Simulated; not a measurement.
# O4Cs4Cu4, PBE +U: a self-consistent calculation at fixed positions

Program: an electronic-structure code (development build), plane waves with its own PAW datasets. The cell matches entry 1536681 of the Crystallography Open Database, at 0.979 times its volume per atom.

## Input

Lengths are in Å, energies in eV and positions fractional. Keys for the starting density, mixing and convergence are left out.

```yaml
crystal:
  lattice:
    - [-5.0501963, 5.08296399, 2.92873653]
    - [0.0, -5.08296399, 2.92873653]
    - [-5.0501963, -5.08296399, -2.92873653]
  atoms:
    - { symbol: O, position: [0.30895, 0.1337, 0.44105] }
    - { symbol: O, position: [0.80895, 0.1337, 0.94105] }
    - { symbol: O, position: [0.19185, 0.8679, 0.05815] }
    - { symbol: O, position: [0.69185, 0.8679, 0.55815] }
    - { symbol: Cs, position: [0.03875, 0.6725, 0.71125] }
    - { symbol: Cs, position: [0.53875, 0.6725, 0.21125] }
    - { symbol: Cs, position: [0.46125, 0.3275, 0.78875] }
    - { symbol: Cs, position: [0.96125, 0.3275, 0.28875] }
    - { symbol: Cu, position: [0.0031, 0.0062, 0.9969] }
    - { symbol: Cu, position: [0.5031, 0.0062, 0.4969] }
    - { symbol: Cu, position: [0.2531, 0.0062, 0.2469] }
    - { symbol: Cu, position: [0.7531, 0.0062, 0.7469] }
kpoints:
  mp_grid: { grid: [3, 4, 3], shift: [0.0, 0.0, 0.0] }
magnetization:
  spin_polarized: true
scf:
  occupations: { method: fermi_dirac }
hamiltonian:
  pseudopotentials: { kind: paw }
  xc: pbe
  hubbard:
    projectors: all-electron-ortho-atomic
    sites: [{ species: Cu, l: d, u: 1.81, j: 0.66 }]
basis:
  ecutwfc: 420
```

## Result

- Free energy: -51454.1969 eV per cell, -4287.8497 eV per atom (its zero depends on the PAW datasets)
- Energy extrapolated to zero smearing: -51454.1967 eV per cell
- Valence electrons: 136
- k-points at the start of the run: 14
- Spin: collinear, with every site's spin moment under 0.01 μB

Electrons near each atom are the smooth valence density's integral over a sphere (radii in Å: O 0.95, Cs 1.40, Cu 1.40). The spheres may overlap, only waves up to 11 Å⁻¹ are summed, and the values aren't ionic charges.

| Atom | Electrons |
|---|---|
| O 1 | 5.63 |
| O 2 | 5.63 |
| O 3 | 5.63 |
| O 4 | 5.63 |
| Cs 5 | 6.68 |
| Cs 6 | 6.68 |
| Cs 7 | 6.68 |
| Cs 8 | 6.68 |
| Cu 9 | 19.10 |
| Cu 10 | 19.10 |
| Cu 11 | 19.10 |
| Cu 12 | 19.10 |

Long-wave Fourier components of the smooth valence density, as the integral over the cell of the density times exp(-iG·r), in electrons:

| h k l | d, Å | Re | Im |
|---|---|---|---|
| 1 -1 -1 | 5.083 | 52.8 | 0.00 |
| 0 1 0 | 5.075 | 72.5 | -2.75 |
| 1 0 -1 | 5.075 | 72.5 | -2.75 |
| 0 1 2 | 3.583 | 33.5 | 0.00 |
| 2 -1 0 | 3.583 | -33.5 | 0.00 |
| 0 0 2 | 3.580 | 0.40 | 0.07 |
| 1 1 1 | 3.580 | 0.40 | -0.07 |
| 1 -1 1 | 3.580 | -0.40 | -0.07 |
| 2 0 0 | 3.580 | -0.40 | 0.07 |
| 1 -2 -1 | 2.933 | 54.5 | 2.18 |
| 2 -1 -2 | 2.933 | 54.5 | -2.18 |
| 1 1 -1 | 2.929 | 86.1 | -4.66 |
| 2 -2 -2 | 2.542 | 35.1 | 0.00 |
| 0 2 0 | 2.538 | 47.1 | -4.13 |

This state isn't known to be the ground state.
